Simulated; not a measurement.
# O7SrNb2Li2, BLYP: a self-consistent calculation at fixed positions

Program: an electronic-structure code (development build), plane waves with its own PAW datasets. The cell is strained, with displaced atoms. It was generated, and needn't be a real material.

## Input

Lengths are in Å, energies in eV and positions fractional. Keys for the starting density, mixing and convergence are left out.

```yaml
crystal:
  lattice:
    - [-2.74802, 2.641753, -0.055618]
    - [2.897571, -0.029484, 8.790813]
    - [2.830812, 2.724435, 0.011565]
  atoms:
    - { symbol: O, position: [0.285793, 0.578962, 0.691529] }
    - { symbol: O, position: [0.704004, 0.422242, 0.290411] }
    - { symbol: Sr, position: [0.013851, 0.00242, 0.958294] }
    - { symbol: O, position: [0.499056, 0.018047, 0.525875] }
    - { symbol: Nb, position: [0.396315, 0.778143, 0.625103] }
    - { symbol: Nb, position: [0.585342, 0.219995, 0.369136] }
    - { symbol: Li, position: [0.234093, 0.497622, 0.256562] }
    - { symbol: Li, position: [0.732817, 0.489919, 0.757297] }
    - { symbol: O, position: [0.091942, 0.214783, 0.340798] }
    - { symbol: O, position: [0.425021, 0.788471, 0.124439] }
    - { symbol: O, position: [0.86744, 0.774725, 0.629392] }
    - { symbol: O, position: [0.599242, 0.206733, 0.903861] }
kpoints:
  mp_grid: { grid: [5, 2, 5], shift: [0.0, 0.0, 0.5] }
magnetization:
  spin_polarized: false
scf:
  occupations: { method: fermi_dirac }
  lower_state_search: "off"
hamiltonian:
  pseudopotentials: { kind: paw }
  xc: blyp
basis:
  ecutwfc: 420
```

## Result

- Free energy: -17095.1813 eV per cell, -1424.5984 eV per atom (its zero depends on the PAW datasets)
- Energy extrapolated to zero smearing: -17095.1813 eV per cell
- Valence electrons: 84
- k-points at the start of the run: 26
- Spin: not polarised

Electrons near each atom are the smooth valence density's integral over a sphere (radii in Å: O 0.95, Sr 1.40, Nb 1.40, Li 1.40). The spheres may overlap, only waves up to 11 Å⁻¹ are summed, and the values aren't ionic charges.

| Atom | Electrons |
|---|---|
| O 1 | 5.87 |
| O 2 | 5.88 |
| Sr 3 | 8.17 |
| O 4 | 5.97 |
| Nb 5 | 12.85 |
| Nb 6 | 13.30 |
| Li 7 | 3.30 |
| Li 8 | 3.25 |
| O 9 | 5.91 |
| O 10 | 5.84 |
| O 11 | 5.91 |
| O 12 | 5.87 |

Long-wave Fourier components of the smooth valence density, as its integral over the cell times exp(-iG·r), in electrons:

| h k l | d, Å | Re | Im |
|---|---|---|---|
| 0 1 0 | 8.754 | 8.26 | -0.88 |
| 0 2 0 | 4.377 | -13.9 | -2.25 |
| 0 1 1 | 3.835 | -15.4 | 0.73 |
| 0 0 1 | 3.827 | -12.3 | 0.64 |
| 1 -1 0 | 3.743 | -12.5 | -0.35 |
| 1 0 0 | 3.699 | -16.2 | 0.30 |
| 0 2 1 | 3.265 | 11.2 | 4.12 |
| 0 1 -1 | 3.250 | 17.6 | -3.01 |
| 1 -2 0 | 3.232 | 15.4 | -1.50 |
| 1 1 0 | 3.148 | 10.4 | -0.38 |
| 0 3 0 | 2.918 | -13.5 | -3.02 |
| 1 -1 -1 | 2.788 | 8.52 | -0.34 |
| 1 0 1 | 2.682 | 8.25 | 1.02 |
| 1 -2 -1 | 2.676 | 0.78 | 0.92 |

This state isn't known to be the ground state.
